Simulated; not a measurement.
# Pd2Al3, r2SCAN: a self-consistent calculation at fixed positions

Program: an electronic-structure code (development build), plane waves with its own PAW datasets. The cell is a crystal's, with a point defect. It was generated, and needn't be a real material.

## Input

Lengths are in Å, energies in eV and positions fractional. Keys for the starting density, mixing and convergence are left out.

```yaml
crystal:
  lattice:
    - [2.803159, 4.742332, -0.085823]
    - [-2.849968, 4.769357, 0.002724]
    - [-0.068698, -0.037223, 4.287905]
  atoms:
    - { symbol: Pd, position: [0.361763, 0.342502, 0.016894] }
    - { symbol: Pd, position: [0.569416, 0.701211, 0.991879] }
    - { symbol: Al, position: [0.495202, 0.476032, 0.522919] }
    - { symbol: Al, position: [0.480374, 0.99196, 0.39817] }
    - { symbol: Al, position: [0.006751, 0.554463, 0.494049] }
kpoints:
  mp_grid: { grid: [4, 4, 4], shift: [0.5, 0.5, 0.5] }
magnetization:
  spin_polarized: false
scf:
  occupations: { method: methfessel_paxton, width: 0.0183 }
  lower_state_search: "off"
hamiltonian:
  pseudopotentials: { kind: paw }
  xc: r2scan
basis:
  ecutwfc: 500
```

## Result

- Free energy: -15592.5485 eV per cell, -3118.5097 eV per atom (its zero depends on the PAW datasets)
- Energy extrapolated to zero smearing: -15592.5484 eV per cell
- Valence electrons: 45
- k-points at the start of the run: 32
- Spin: not polarised

Electrons near each atom are the smooth valence density's integral over a sphere (radii in Å: Pd 1.40, Al 1.40). The spheres may overlap, only waves up to 11 Å⁻¹ are summed, and the values aren't ionic charges.

| Atom | Electrons |
|---|---|
| Pd 1 | 17.42 |
| Pd 2 | 17.36 |
| Al 3 | 2.27 |
| Al 4 | 2.27 |
| Al 5 | 1.87 |

Long-wave Fourier components of the smooth valence density, as its integral over the cell times exp(-iG·r), in electrons:

| h k l | d, Å | Re | Im |
|---|---|---|---|
| 0 1 0 | 4.880 | -14.3 | 2.16 |
| 1 0 0 | 4.837 | -25.0 | -5.48 |
| 1 1 0 | 4.755 | -7.53 | 0.12 |
| 0 0 1 | 4.286 | 25.4 | -1.47 |
| 1 0 -1 | 3.267 | -17.3 | -4.63 |
| 0 1 1 | 3.250 | -11.3 | 1.43 |
| 1 1 -1 | 3.212 | -6.36 | -1.58 |
| 0 1 -1 | 3.191 | -7.91 | 1.19 |
| 1 1 1 | 3.156 | -2.71 | 0.03 |
| 1 0 1 | 3.151 | -19.4 | -3.34 |
| 1 -1 0 | 2.825 | 18.3 | 6.80 |
| 1 2 0 | 2.777 | 20.9 | -1.65 |
| 2 1 0 | 2.753 | 15.6 | 4.85 |
| 0 2 0 | 2.440 | -11.4 | 3.22 |

This state isn't known to be the ground state.
